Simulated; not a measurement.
# Se8La6, PBE: a self-consistent calculation at fixed positions

Program: an electronic-structure code (development build), plane waves with its own PAW datasets. The cell is a slab in vacuum. It was generated, and needn't be a real material.

## Input

Lengths are in Å, energies in eV and positions fractional. Keys for the starting density, mixing and convergence are left out.

```yaml
crystal:
  lattice:
    - [7.80657, 0.0, 0.0]
    - [-2.601673, 7.439134, 0.0]
    - [0.0, 0.0, 18.676467]
  atoms:
    - { symbol: Se, position: [0.282044, 0.852886, 0.204747] }
    - { symbol: Se, position: [0.955546, 0.365426, 0.31894] }
    - { symbol: Se, position: [0.555448, 0.268684, 0.149747] }
    - { symbol: Se, position: [0.779062, 0.849477, 0.098133] }
    - { symbol: Se, position: [0.970901, 0.870714, 0.319749] }
    - { symbol: Se, position: [0.049062, 0.605161, 0.020785] }
    - { symbol: Se, position: [0.530852, 0.594301, 0.26572] }
    - { symbol: Se, position: [0.070808, 0.28134, 0.153746] }
    - { symbol: La, position: [0.783321, 0.201486, 0.01547] }
    - { symbol: La, position: [0.720291, 0.029182, 0.23287] }
    - { symbol: La, position: [0.399647, 0.578919, 0.106607] }
    - { symbol: La, position: [0.216165, 0.014262, 0.068157] }
    - { symbol: La, position: [0.28466, 0.216875, 0.278665] }
    - { symbol: La, position: [0.875758, 0.573646, 0.184765] }
kpoints:
  mp_grid: { grid: [3, 3, 1], shift: [0.5, 0.0, 0.0] }
magnetization:
  spin_polarized: false
scf:
  occupations: { method: fermi_dirac }
  lower_state_search: "off"
hamiltonian:
  pseudopotentials: { kind: paw }
  xc: pbe
basis:
  ecutwfc: 420
```

## Result

- Free energy: -81273.4462 eV per cell, -5805.2462 eV per atom (its zero depends on the PAW datasets)
- Energy extrapolated to zero smearing: -81273.3036 eV per cell
- Valence electrons: 194
- k-points at the start of the run: 5
- Spin: not polarised

Electrons near each atom are the smooth valence density's integral over a sphere (radii in Å: Se 1.40, La 1.40). The spheres may overlap, only waves up to 11 Å⁻¹ are summed, and the values aren't ionic charges.

| Atom | Electrons |
|---|---|
| Se 1 | 15.00 |
| Se 2 | 14.89 |
| Se 3 | 15.13 |
| Se 4 | 15.10 |
| Se 5 | 14.89 |
| Se 6 | 14.96 |
| Se 7 | 14.99 |
| Se 8 | 15.09 |
| La 9 | 8.13 |
| La 10 | 8.15 |
| La 11 | 8.15 |
| La 12 | 8.15 |
| La 13 | 8.15 |
| La 14 | 8.16 |

Long-wave Fourier components of the smooth valence density, as its integral over the cell times exp(-iG·r), in electrons:

| h k l | d, Å | Re | Im |
|---|---|---|---|
| 0 0 1 | 18.677 | 68.3 | -140 |
| 0 0 2 | 9.338 | -45.0 | -53.5 |
| 0 1 0 | 7.439 | -4.71 | 0.72 |
| 1 0 0 | 7.369 | 27.5 | 4.97 |
| 0 1 1 | 6.911 | -3.06 | 3.16 |
| 0 1 -1 | 6.911 | -0.45 | 0.22 |
| 1 0 1 | 6.855 | 6.25 | -10.2 |
| 1 0 -1 | 6.855 | 2.60 | 11.9 |
| 1 -1 0 | 6.396 | 0.19 | -0.14 |
| 0 0 3 | 6.226 | 3.40 | 3.20 |
| 1 -1 1 | 6.051 | -11.2 | -12.1 |
| 1 -1 -1 | 6.051 | -13.4 | 9.37 |
| 0 1 2 | 5.819 | -3.12 | 0.50 |
| 0 1 -2 | 5.819 | 1.51 | 6.99 |

This state isn't known to be the ground state.
